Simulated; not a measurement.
# B2Cl, PBE: a self-consistent calculation at fixed positions

Program: an electronic-structure code (development build), plane waves with its own PAW datasets. The cell is a known structure type with other elements put in, then strained and with its atoms displaced. It was generated, and needn't be a real material.

## Input

Lengths are in Å, energies in eV and positions fractional. Keys for the starting density, mixing and convergence are left out.

```yaml
crystal:
  lattice:
    - [3.247539, -0.012257, -0.089159]
    - [-1.634385, 2.84337, 0.024888]
    - [-0.101853, -0.025974, 3.617954]
  atoms:
    - { symbol: B, position: [0.306444, 0.665449, 0.500445] }
    - { symbol: B, position: [0.67268, 0.345927, 0.503718] }
    - { symbol: Cl, position: [0.992123, 0.997721, 0.997664] }
kpoints:
  mp_grid: { grid: [6, 6, 5], shift: [0.5, 0.5, 0.5] }
magnetization:
  spin_polarized: false
scf:
  occupations: { method: fermi_dirac }
  lower_state_search: "off"
hamiltonian:
  pseudopotentials: { kind: paw }
  xc: pbe
basis:
  ecutwfc: 420
```

## Result

- Free energy: -1387.7407 eV per cell, -462.5802 eV per atom (its zero depends on the PAW datasets)
- Energy extrapolated to zero smearing: -1387.7209 eV per cell
- Valence electrons: 13
- k-points at the start of the run: 90
- Spin: not polarised

Electrons near each atom are the smooth valence density's integral over a sphere (radii in Å: B 1.15, Cl 1.28). The spheres may overlap, only waves up to 11 Å⁻¹ are summed, and the values aren't ionic charges.

| Atom | Electrons |
|---|---|
| B 1 | 2.70 |
| B 2 | 2.70 |
| Cl 3 | 6.19 |

Long-wave Fourier components of the smooth valence density, as its integral over the cell times exp(-iG·r), in electrons:

| h k l | d, Å | Re | Im |
|---|---|---|---|
| 0 0 1 | 3.614 | 0.81 | 0.10 |
| 0 1 0 | 2.837 | 1.93 | 0.09 |
| 1 -1 0 | 2.826 | 1.90 | -0.01 |
| 1 0 0 | 2.806 | 2.24 | 0.10 |
| 1 0 -1 | 2.278 | 2.60 | 0.11 |
| 1 -1 -1 | 2.272 | 2.84 | 0.13 |
| 0 1 -1 | 2.247 | 2.76 | -0.02 |
| 0 1 1 | 2.216 | 2.69 | 0.02 |
| 1 -1 1 | 2.183 | 2.60 | 0.15 |
| 1 0 1 | 2.159 | 2.25 | 0.14 |
| 0 0 2 | 1.807 | 1.92 | 0.01 |
| 1 -2 0 | 1.640 | 0.65 | 0.03 |
| 1 1 0 | 1.628 | 0.44 | 0.03 |
| 2 -1 0 | 1.622 | 0.43 | 0.03 |

This state isn't known to be the ground state.
